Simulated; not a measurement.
# Ir2H4S8Cd2, PBE: a self-consistent calculation at fixed positions

Program: an electronic-structure code (development build), plane waves with its own PAW datasets. The cell is a known structure type with other elements put in, then strained and with its atoms displaced. It was generated, and needn't be a real material.

## Input

Lengths are in Å, energies in eV and positions fractional. Keys for the starting density, mixing and convergence are left out.

```yaml
crystal:
  lattice:
    - [7.536488, 0.146949, -0.111454]
    - [0.125293, 6.401642, 0.00477]
    - [-0.091656, 0.0046, 6.138394]
  atoms:
    - { symbol: Ir, position: [0.993349, 0.660107, 0.375158] }
    - { symbol: Ir, position: [0.509003, 0.353869, 0.909799] }
    - { symbol: H, position: [0.237663, 0.17743, 0.348591] }
    - { symbol: H, position: [0.26201, 0.850675, 0.869443] }
    - { symbol: H, position: [0.766549, 0.188874, 0.385109] }
    - { symbol: H, position: [0.732131, 0.817473, 0.879008] }
    - { symbol: S, position: [0.002648, 0.644639, 0.989268] }
    - { symbol: S, position: [0.509318, 0.324751, 0.526719] }
    - { symbol: S, position: [0.23501, 0.147786, 0.991321] }
    - { symbol: S, position: [0.253132, 0.849567, 0.50957] }
    - { symbol: S, position: [0.74348, 0.17973, 0.976843] }
    - { symbol: S, position: [0.747829, 0.836082, 0.509911] }
    - { symbol: S, position: [0.990269, 0.35194, 0.471956] }
    - { symbol: S, position: [0.501026, 0.660153, 0.019931] }
    - { symbol: Cd, position: [0.014406, 0.340108, 0.89775] }
    - { symbol: Cd, position: [0.480548, 0.651338, 0.369443] }
kpoints:
  mp_grid: { grid: [3, 3, 3], shift: [0.0, 0.0, 0.0] }
magnetization:
  spin_polarized: false
scf:
  occupations: { method: fermi_dirac }
  lower_state_search: "off"
hamiltonian:
  pseudopotentials: { kind: paw }
  xc: pbe
basis:
  ecutwfc: 420
```

## Result

- Free energy: -47649.2755 eV per cell, -2978.0797 eV per atom (its zero depends on the PAW datasets)
- Energy extrapolated to zero smearing: -47649.1313 eV per cell
- Valence electrons: 126
- k-points at the start of the run: 14
- Spin: not polarised

Electrons near each atom are the smooth valence density's integral over a sphere (radii in Å: Ir 1.40, H 0.66, S 1.32, Cd 1.40). The spheres may overlap, only waves up to 11 Å⁻¹ are summed, and the values aren't ionic charges.

| Atom | Electrons |
|---|---|
| Ir 1 | 16.14 |
| Ir 2 | 16.35 |
| H 3 | 0.42 |
| H 4 | 0.43 |
| H 5 | 0.44 |
| H 6 | 0.43 |
| S 7 | 5.63 |
| S 8 | 5.30 |
| S 9 | 5.44 |
| S 10 | 5.26 |
| S 11 | 5.56 |
| S 12 | 5.24 |
| S 13 | 5.55 |
| S 14 | 5.77 |
| Cd 15 | 19.59 |
| Cd 16 | 19.32 |

Long-wave Fourier components of the smooth valence density, as its integral over the cell times exp(-iG·r), in electrons:

| h k l | d, Å | Re | Im |
|---|---|---|---|
| 1 0 0 | 7.530 | 0.16 | -1.82 |
| 0 1 0 | 6.398 | -35.9 | -0.33 |
| 0 0 1 | 6.136 | 4.20 | -3.62 |
| 1 1 0 | 4.972 | 1.96 | -6.15 |
| 1 0 -1 | 4.828 | 5.17 | -4.77 |
| 1 -1 0 | 4.784 | -0.39 | 5.54 |
| 1 0 1 | 4.689 | 3.02 | 4.32 |
| 0 1 1 | 4.434 | 26.8 | -31.6 |
| 0 1 -1 | 4.423 | -32.7 | -38.2 |
| 1 1 -1 | 3.897 | -2.27 | 1.49 |
| 1 1 1 | 3.830 | -3.54 | -5.67 |
| 1 -1 -1 | 3.811 | -1.65 | 2.90 |
| 2 0 0 | 3.765 | 50.4 | -0.52 |
| 1 -1 1 | 3.736 | 0.80 | -0.87 |

This state isn't known to be the ground state.
